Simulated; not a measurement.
# BaBO5Cu, PBEsol: a self-consistent calculation at fixed positions

Program: an electronic-structure code (development build), plane waves with its own PAW datasets. The cell is a crystal's, with a point defect. It was generated, and needn't be a real material.

## Input

Lengths are in Å, energies in eV and positions fractional. Keys for the starting density, mixing and convergence are left out.

```yaml
crystal:
  lattice:
    - [3.109548, 4.536473, 0.084691]
    - [3.130619, -4.551382, -0.153478]
    - [0.450574, -0.103578, -3.784048]
  atoms:
    - { symbol: Ba, position: [0.995564, 0.042002, 0.050822] }
    - { symbol: B, position: [0.480282, 0.846471, 0.601567] }
    - { symbol: O, position: [0.213777, 0.773698, 0.512822] }
    - { symbol: O, position: [0.519917, 0.085316, 0.761477] }
    - { symbol: O, position: [0.906391, 0.454212, 0.220089] }
    - { symbol: O, position: [0.668657, 0.757284, 0.581406] }
    - { symbol: O, position: [0.244149, 0.34798, 0.477326] }
    - { symbol: Cu, position: [0.589312, 0.42335, 0.55086] }
kpoints:
  mp_grid: { grid: [4, 4, 5], shift: [0.0, 0.0, 0.5] }
magnetization:
  spin_polarized: false
scf:
  occupations: { method: fermi_dirac }
  lower_state_search: "off"
hamiltonian:
  pseudopotentials: { kind: paw }
  xc: pbesol
total_charge: 2
basis:
  ecutwfc: 420
```

## Result

- Free energy: -15415.9214 eV per cell, -1926.9902 eV per atom (its zero depends on the PAW datasets)
- Energy extrapolated to zero smearing: -15415.8116 eV per cell
- Valence electrons: 60
- k-points at the start of the run: 42
- Spin: not polarised

Electrons near each atom are the smooth valence density's integral over a sphere (radii in Å: Ba 1.40, B 1.15, O 0.95, Cu 1.40). The spheres may overlap, only waves up to 11 Å⁻¹ are summed, and the values aren't ionic charges.

| Atom | Electrons |
|---|---|
| Ba 1 | 7.27 |
| B 2 | 4.97 |
| O 3 | 5.41 |
| O 4 | 5.57 |
| O 5 | 5.13 |
| O 6 | 5.87 |
| O 7 | 5.28 |
| Cu 8 | 19.32 |

Long-wave Fourier components of the smooth valence density, as its integral over the cell times exp(-iG·r), in electrons:

| h k l | d, Å | Re | Im |
|---|---|---|---|
| 1 0 0 | 5.118 | -11.8 | 6.64 |
| 0 1 0 | 5.109 | -9.95 | -5.71 |
| 1 -1 0 | 4.539 | 6.76 | -10.7 |
| 0 0 1 | 3.775 | -24.1 | 6.58 |
| 0 1 1 | 3.256 | 15.8 | 3.15 |
| 1 0 1 | 3.156 | 14.8 | -16.3 |
| 1 1 0 | 3.094 | 7.80 | -2.91 |
| 1 -1 -1 | 2.981 | -10.3 | 6.76 |
| 1 0 -1 | 2.932 | 19.2 | 12.5 |
| 0 1 -1 | 2.855 | 15.9 | -3.67 |
| 1 -1 1 | 2.829 | -3.50 | 10.2 |
| 2 -1 0 | 2.720 | 1.85 | 14.1 |
| 1 -2 0 | 2.716 | 0.00 | 14.0 |
| 1 1 1 | 2.561 | -11.8 | 1.37 |

This state isn't known to be the ground state.
